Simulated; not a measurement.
# CdHgO2, r2SCAN: a self-consistent calculation at fixed positions

Program: an electronic-structure code (development build), plane waves with its own PAW datasets. The cell is strained, with displaced atoms. It was generated, and needn't be a real material.

## Input

Lengths are in Å, energies in eV and positions fractional. Keys for the starting density, mixing and convergence are left out.

```yaml
crystal:
  lattice:
    - [2.937877, 1.728504, -0.004363]
    - [2.92659, -1.709105, 0.009342]
    - [0.122787, 0.023747, -5.82101]
  atoms:
    - { symbol: Cd, position: [0.002975, 0.984905, 0.006375] }
    - { symbol: Hg, position: [0.497978, 0.503838, 0.491039] }
    - { symbol: O, position: [0.329641, 0.331962, 0.197642] }
    - { symbol: O, position: [0.668818, 0.667149, 0.788241] }
kpoints:
  mp_grid: { grid: [6, 6, 3], shift: [0.0, 0.5, 0.0] }
magnetization:
  spin_polarized: false
scf:
  occupations: { method: fermi_dirac }
  lower_state_search: "off"
hamiltonian:
  pseudopotentials: { kind: paw }
  xc: r2scan
basis:
  ecutwfc: 500
```

## Result

- Free energy: -23231.2925 eV per cell, -5807.8231 eV per atom (its zero depends on the PAW datasets)
- Energy extrapolated to zero smearing: -23231.2924 eV per cell
- Valence electrons: 52
- k-points at the start of the run: 54
- Spin: not polarised

Electrons near each atom are the smooth valence density's integral over a sphere (radii in Å: Cd 1.40, Hg 1.40, O 0.95). The spheres may overlap, only waves up to 11 Å⁻¹ are summed, and the values aren't ionic charges.

| Atom | Electrons |
|---|---|
| Cd 1 | 18.73 |
| Hg 2 | 18.78 |
| O 3 | 5.68 |
| O 4 | 5.64 |

Long-wave Fourier components of the smooth valence density, as its integral over the cell times exp(-iG·r), in electrons:

| h k l | d, Å | Re | Im |
|---|---|---|---|
| 0 0 1 | 5.821 | 3.53 | -1.52 |
| 1 0 0 | 2.974 | -3.29 | -0.43 |
| 0 1 0 | 2.957 | -3.41 | 1.54 |
| 1 1 0 | 2.932 | 20.8 | 0.83 |
| 0 0 2 | 2.910 | 17.8 | -0.34 |
| 1 0 1 | 2.667 | 15.5 | -0.35 |
| 0 1 1 | 2.640 | 15.4 | 0.65 |
| 1 1 1 | 2.640 | 6.68 | 0.23 |
| 0 1 -1 | 2.633 | 28.8 | 0.52 |
| 1 0 -1 | 2.630 | 29.0 | -0.45 |
| 1 1 -1 | 2.597 | -6.51 | 2.44 |
| 1 0 2 | 2.098 | 0.99 | -2.08 |
| 1 1 2 | 2.087 | 24.1 | 1.38 |
| 0 1 2 | 2.078 | 1.10 | -0.63 |

This state isn't known to be the ground state.
